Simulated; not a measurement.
# CuO2Ca2Cl2, PBE with spin-orbit coupling: a self-consistent calculation at fixed positions

Program: an electronic-structure code (development build), plane waves with its own PAW datasets. The cell is a known structure type with other elements put in, then strained and with its atoms displaced. It was generated, and needn't be a real material.

## Input

Lengths are in Å, energies in eV and positions fractional. Keys for the starting density, mixing and convergence are left out.

```yaml
crystal:
  lattice:
    - [-0.010517, 3.655876, 0.01461]
    - [3.655881, -0.010517, 0.007013]
    - [1.807061, 1.790134, -8.161259]
  atoms:
    - { symbol: Cu, position: [0.01045, 0.065631, 0.960083], spin: 1, spin_axis: [0.21139, 0.20941, -0.9547] }
    - { symbol: O, position: [0.514566, 0.984772, 0.986242] }
    - { symbol: O, position: [0.985665, 0.519954, 0.008574] }
    - { symbol: Ca, position: [0.487852, 0.422335, 0.17973] }
    - { symbol: Ca, position: [0.602918, 0.556338, 0.807518] }
    - { symbol: Cl, position: [0.190137, 0.147407, 0.640757] }
    - { symbol: Cl, position: [0.853562, 0.834051, 0.345849] }
kpoints:
  mp_grid: { grid: [5, 5, 3], shift: [0.0, 0.0, 0.0] }
magnetization:
  noncollinear: true
  spin_orbit: true
scf:
  occupations: { method: fermi_dirac, width: 0.014 }
hamiltonian:
  pseudopotentials: { kind: paw_fr }
  xc: pbe
basis:
  ecutwfc: 420
```

## Result

- Free energy: -13561.1320 eV per cell, -1937.3046 eV per atom (its zero depends on the PAW datasets)
- Energy extrapolated to zero smearing: -13561.1315 eV per cell
- Valence electrons: 65
- k-points at the start of the run: 75
- Spin: spinor wavefunctions, with every site's spin moment under 0.01 μB

Electrons near each atom are the smooth valence density's integral over a sphere (radii in Å: Cu 1.40, O 0.95, Ca 1.40, Cl 1.28). The spheres may overlap, only waves up to 11 Å⁻¹ are summed, and the values aren't ionic charges.

| Atom | Electrons |
|---|---|
| Cu 1 | 19.95 |
| O 2 | 5.79 |
| O 3 | 5.80 |
| Ca 4 | 8.71 |
| Ca 5 | 8.66 |
| Cl 6 | 6.25 |
| Cl 7 | 6.25 |

Long-wave Fourier components of the smooth valence density, as its integral over the cell times exp(-iG·r), in electrons:

| h k l | d, Å | Re | Im |
|---|---|---|---|
| 0 0 1 | 8.172 | 28.5 | 4.61 |
| 0 0 2 | 4.086 | 12.2 | 7.15 |
| 1 0 0 | 3.574 | 8.18 | 2.72 |
| 0 1 0 | 3.571 | 7.33 | -5.64 |
| 0 1 1 | 3.565 | 8.84 | -1.44 |
| 1 0 1 | 3.562 | 10.1 | 4.87 |
| 1 0 -1 | 3.047 | 6.26 | -1.64 |
| 0 1 -1 | 3.041 | 4.36 | -8.78 |
| 0 1 2 | 3.030 | 11.4 | 3.18 |
| 1 0 2 | 3.025 | 10.5 | 5.18 |
| 0 0 3 | 2.724 | 14.2 | 9.39 |
| 1 -1 0 | 2.592 | 19.4 | 0.03 |
| 1 1 1 | 2.578 | 19.4 | -4.88 |
| 1 -1 -1 | 2.473 | 6.30 | 0.45 |

This state isn't known to be the ground state.
